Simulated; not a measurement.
# O2C3H7I, r2SCAN: a self-consistent calculation at fixed positions

Program: an electronic-structure code (development build), plane waves with its own PAW datasets. The system is an isolated atom, molecule or cluster in a periodic box.

## Input

Lengths are in Å, energies in eV and positions fractional. Keys for the starting density, mixing and convergence are left out.

```yaml
crystal:
  lattice:
    - [10.824229, 0.0, 0.0]
    - [0.0, 9.9118, 0.0]
    - [0.0, 0.0, 13.338414]
  atoms:
    - { symbol: O, position: [0.469143962, 0.458304084, 0.593218128] }
    - { symbol: C, position: [0.420705426, 0.549194306, 0.654800192] }
    - { symbol: C, position: [0.498544338, 0.546550184, 0.498209209] }
    - { symbol: O, position: [0.590498598, 0.629286031, 0.517343004] }
    - { symbol: C, position: [0.528420573, 0.447799064, 0.423338319] }
    - { symbol: H, position: [0.336268747, 0.59106911, 0.628210529] }
    - { symbol: H, position: [0.401535998, 0.492923871, 0.727115238] }
    - { symbol: H, position: [0.468695931, 0.63277609, 0.675377116] }
    - { symbol: H, position: [0.409749035, 0.592919632, 0.489456759] }
    - { symbol: H, position: [0.663731253, 0.580327362, 0.538598376] }
    - { symbol: H, position: [0.621712295, 0.404641395, 0.428215181] }
    - { symbol: H, position: [0.457034306, 0.36722391, 0.415476585] }
    - { symbol: I, position: [0.521323828, 0.544598859, 0.272884762] }
kpoints:
  mp_grid: { grid: [1, 1, 1], shift: [0.0, 0.0, 0.0] }
magnetization:
  spin_polarized: false
scf:
  occupations: { method: gaussian, width: 0.1789 }
  lower_state_search: "off"
hamiltonian:
  pseudopotentials: { kind: paw }
  xc: r2scan
basis:
  ecutwfc: 500
```

## Result

- Free energy: -9529.7860 eV per cell, -733.0605 eV per atom (its zero depends on the PAW datasets)
- Energy extrapolated to zero smearing: -9529.7860 eV per cell
- Valence electrons: 48
- k-points at the start of the run: 1
- Spin: not polarised

Electrons near each atom are the smooth valence density's integral over a sphere (radii in Å: O 0.95, C 1.06, H 0.66, I 1.40). The spheres may overlap, only waves up to 11 Å⁻¹ are summed, and the values aren't ionic charges.

| Atom | Electrons |
|---|---|
| O 1 | 5.98 |
| C 2 | 5.14 |
| C 3 | 5.15 |
| O 4 | 6.12 |
| C 5 | 4.47 |
| H 6 | 0.94 |
| H 7 | 0.84 |
| H 8 | 1.00 |
| H 9 | 0.92 |
| H 10 | 1.03 |
| H 11 | 0.86 |
| H 12 | 0.84 |
| I 13 | 15.09 |

Long-wave Fourier components of the smooth valence density, as its integral over the cell times exp(-iG·r), in electrons:

| h k l | d, Å | Re | Im |
|---|---|---|---|
| 0 0 1 | 13.338 | -27.5 | -9.29 |
| 1 0 0 | 10.824 | -42.9 | 2.11 |
| 0 1 0 | 9.912 | -41.3 | 9.10 |
| 1 0 1 | 8.405 | 29.5 | 7.67 |
| 1 0 -1 | 8.405 | 18.7 | -11.4 |
| 0 1 1 | 7.956 | 24.6 | 3.85 |
| 0 1 -1 | 7.956 | 21.2 | -13.3 |
| 1 1 0 | 7.310 | 35.4 | -8.76 |
| 1 -1 0 | 7.310 | 38.9 | 6.47 |
| 0 0 2 | 6.669 | -1.51 | -3.27 |
| 1 1 1 | 6.410 | -25.5 | -3.51 |
| 1 1 -1 | 6.410 | -11.6 | 12.6 |
| 1 -1 1 | 6.410 | -24.8 | -12.2 |
| 1 -1 -1 | 6.410 | -18.9 | 6.83 |

This state isn't known to be the ground state.
